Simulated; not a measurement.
# Pd4Lu4Cu2, r2SCAN: a self-consistent calculation at fixed positions

Program: an electronic-structure code (development build), plane waves with its own PAW datasets. The cell is a known structure type with other elements put in, at an estimated volume. It was generated, and needn't be a real material.

## Input

Lengths are in Å, energies in eV and positions fractional. Keys for the starting density, mixing and convergence are left out.

```yaml
crystal:
  lattice:
    - [7.229321, 0.0, 0.0]
    - [0.0, 7.229321, 0.0]
    - [0.0, 0.0, 3.345335]
  atoms:
    - { symbol: Pd, position: [0.3717, 0.8717, 0.0] }
    - { symbol: Pd, position: [0.1283, 0.3717, 0.0] }
    - { symbol: Pd, position: [0.6283, 0.1283, 0.0] }
    - { symbol: Pd, position: [0.8717, 0.6283, 0.0] }
    - { symbol: Lu, position: [0.1684, 0.6684, 0.5] }
    - { symbol: Lu, position: [0.3316, 0.1684, 0.5] }
    - { symbol: Lu, position: [0.8316, 0.3316, 0.5] }
    - { symbol: Lu, position: [0.6684, 0.8316, 0.5] }
    - { symbol: Cu, position: [0.0, 0.0, 0.0] }
    - { symbol: Cu, position: [0.5, 0.5, 0.0] }
kpoints:
  mp_grid: { grid: [3, 3, 5], shift: [0.5, 0.5, 0.0] }
magnetization:
  spin_polarized: false
scf:
  occupations: { method: fermi_dirac, width: 0.0798 }
  lower_state_search: "off"
hamiltonian:
  pseudopotentials: { kind: paw }
  xc: r2scan
basis:
  ecutwfc: 500
```

## Result

- Free energy: -100185.7981 eV per cell, -10018.5798 eV per atom (its zero depends on the PAW datasets)
- Energy extrapolated to zero smearing: -100185.7418 eV per cell
- Valence electrons: 210
- k-points at the start of the run: 9
- Spin: not polarised

Electrons near each atom are the smooth valence density's integral over a sphere (radii in Å: Pd 1.40, Lu 1.40, Cu 1.40). The spheres may overlap, only waves up to 11 Å⁻¹ are summed, and the values aren't ionic charges.

| Atom | Electrons |
|---|---|
| Pd 1 | 17.70 |
| Pd 2 | 17.70 |
| Pd 3 | 17.70 |
| Pd 4 | 17.70 |
| Lu 5 | 23.13 |
| Lu 6 | 23.13 |
| Lu 7 | 23.13 |
| Lu 8 | 23.13 |
| Cu 9 | 18.41 |
| Cu 10 | 18.41 |

Long-wave Fourier components of the smooth valence density, as its integral over the cell times exp(-iG·r), in electrons:

| h k l | d, Å | Re | Im |
|---|---|---|---|
| 1 1 0 | 5.112 | -15.7 | 0.00 |
| 1 -1 0 | 5.112 | -15.7 | 0.00 |
| 0 2 0 | 3.615 | -10.1 | 0.00 |
| 2 0 0 | 3.615 | -10.1 | 0.00 |
| 0 0 1 | 3.345 | 8.37 | 0.00 |
| 1 2 0 | 3.233 | -17.8 | 0.00 |
| 1 -2 0 | 3.233 | 17.8 | 0.00 |
| 2 1 0 | 3.233 | 17.8 | 0.00 |
| 2 -1 0 | 3.233 | -17.8 | 0.00 |
| 1 1 1 | 2.799 | 23.0 | 0.00 |
| 1 1 -1 | 2.799 | 23.0 | 0.00 |
| 1 -1 1 | 2.799 | 23.0 | 0.00 |
| 1 -1 -1 | 2.799 | 23.0 | 0.00 |
| 2 2 0 | 2.556 | 43.6 | 0.00 |

This state isn't known to be the ground state.
